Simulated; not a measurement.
# La2P4, PBE: a self-consistent calculation at fixed positions

Program: an electronic-structure code (development build), plane waves with its own PAW datasets. The cell is a known structure type with other elements put in, then strained and with its atoms displaced. It was generated, and needn't be a real material.

## Input

Lengths are in Å, energies in eV and positions fractional. Keys for the starting density, mixing and convergence are left out.

```yaml
crystal:
  lattice:
    - [-0.084198, 4.046063, 3.869566]
    - [4.074181, -0.115835, 3.901203]
    - [4.16625, 4.169768, -0.207903]
  atoms:
    - { symbol: La, position: [0.958498, 0.994813, 0.0278] }
    - { symbol: La, position: [0.259404, 0.25989, 0.261575] }
    - { symbol: P, position: [0.621418, 0.603773, 0.653101] }
    - { symbol: P, position: [0.09917, 0.653077, 0.619257] }
    - { symbol: P, position: [0.595335, 0.631957, 0.132763] }
    - { symbol: P, position: [0.598744, 0.137008, 0.620587] }
kpoints:
  mp_grid: { grid: [4, 4, 4], shift: [0.0, 0.5, 0.5] }
magnetization:
  spin_polarized: false
scf:
  occupations: { method: fermi_dirac }
  lower_state_search: "off"
hamiltonian:
  pseudopotentials: { kind: paw }
  xc: pbe
basis:
  ecutwfc: 420
```

## Result

- Free energy: -15525.1890 eV per cell, -2587.5315 eV per atom (its zero depends on the PAW datasets)
- Energy extrapolated to zero smearing: -15525.1202 eV per cell
- Valence electrons: 42
- k-points at the start of the run: 32
- Spin: not polarised

Electrons near each atom are the smooth valence density's integral over a sphere (radii in Å: La 1.40, P 1.39). The spheres may overlap, only waves up to 11 Å⁻¹ are summed, and the values aren't ionic charges.

| Atom | Electrons |
|---|---|
| La 1 | 8.21 |
| La 2 | 8.23 |
| P 3 | 4.20 |
| P 4 | 4.19 |
| P 5 | 4.21 |
| P 6 | 4.20 |

Long-wave Fourier components of the smooth valence density, as its integral over the cell times exp(-iG·r), in electrons:

| h k l | d, Å | Re | Im |
|---|---|---|---|
| 0 0 1 | 4.903 | 1.85 | -3.44 |
| 0 1 0 | 4.757 | 1.87 | -2.01 |
| 1 0 0 | 4.707 | 1.06 | -0.94 |
| 1 1 1 | 4.577 | 4.06 | 2.28 |
| 1 0 1 | 4.160 | -0.84 | 1.41 |
| 0 1 1 | 4.159 | -0.14 | 0.00 |
| 1 1 0 | 3.982 | 0.41 | 2.54 |
| 0 1 -1 | 2.965 | 7.40 | 1.19 |
| 1 -1 0 | 2.942 | 7.52 | 0.09 |
| 1 1 2 | 2.941 | 7.46 | -0.67 |
| 1 0 -1 | 2.940 | 7.14 | 1.61 |
| 1 2 1 | 2.816 | 6.72 | -0.79 |
| 2 1 1 | 2.796 | 6.29 | 0.91 |
| 1 0 2 | 2.551 | 5.24 | 4.03 |

This state isn't known to be the ground state.
